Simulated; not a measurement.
# In2CdTe4, PBE: a self-consistent calculation at fixed positions

Program: an electronic-structure code (development build), plane waves with its own PAW datasets. The cell is a known structure type with other elements put in, at an estimated volume. It was generated, and needn't be a real material.

## Input

Lengths are in Å, energies in eV and positions fractional. Keys for the starting density, mixing and convergence are left out.

```yaml
crystal:
  lattice:
    - [0.0, 6.266749, 0.0]
    - [6.266749, 0.0, 0.0]
    - [3.133375, 3.133375, -6.265736]
  atoms:
    - { symbol: In, position: [0.75, 0.25, 0.5] }
    - { symbol: Cd, position: [0.0, 0.0, 0.0] }
    - { symbol: Te, position: [0.365, 0.405, 0.73] }
    - { symbol: Te, position: [0.595, 0.095, 0.27] }
    - { symbol: Te, position: [0.905, 0.865, 0.73] }
    - { symbol: Te, position: [0.135, 0.635, 0.27] }
    - { symbol: In, position: [0.5, 0.5, 0.0] }
kpoints:
  mp_grid: { grid: [3, 3, 3], shift: [0.0, 0.0, 0.5] }
magnetization:
  spin_polarized: false
scf:
  occupations: { method: fermi_dirac }
  lower_state_search: "off"
hamiltonian:
  pseudopotentials: { kind: paw }
  xc: pbe
basis:
  ecutwfc: 420
```

## Result

- Free energy: -47372.5268 eV per cell, -6767.5038 eV per atom (its zero depends on the PAW datasets)
- Energy extrapolated to zero smearing: -47372.5267 eV per cell
- Valence electrons: 110
- k-points at the start of the run: 6
- Spin: not polarised

Electrons near each atom are the smooth valence density's integral over a sphere (radii in Å: In 1.40, Cd 1.40, Te 1.40). The spheres may overlap, only waves up to 11 Å⁻¹ are summed, and the values aren't ionic charges.

| Atom | Electrons |
|---|---|
| In 1 | 11.48 |
| Cd 2 | 18.77 |
| Te 3 | 14.15 |
| Te 4 | 14.15 |
| Te 5 | 14.15 |
| Te 6 | 14.15 |
| In 7 | 11.47 |

Long-wave Fourier components of the smooth valence density, as its integral over the cell times exp(-iG·r), in electrons:

| h k l | d, Å | Re | Im |
|---|---|---|---|
| 0 0 1 | 6.266 | 11.0 | 0.00 |
| 0 1 0 | 5.605 | 6.78 | -5.66 |
| 0 1 1 | 5.605 | 6.78 | 5.66 |
| 1 0 0 | 5.605 | 6.78 | 5.66 |
| 1 0 1 | 5.605 | 6.78 | -5.66 |
| 1 -1 0 | 4.431 | 15.5 | 0.00 |
| 1 1 1 | 4.431 | 15.5 | 0.00 |
| 1 1 2 | 3.618 | 32.5 | -42.5 |
| 1 -1 1 | 3.618 | 32.5 | 42.5 |
| 1 -1 -1 | 3.618 | 32.5 | -42.5 |
| 1 1 0 | 3.618 | 32.5 | 42.5 |
| 0 1 2 | 3.476 | 6.27 | -11.3 |
| 1 0 2 | 3.476 | 6.27 | 11.3 |
| 0 1 -1 | 3.476 | 6.27 | 11.3 |

This state isn't known to be the ground state.
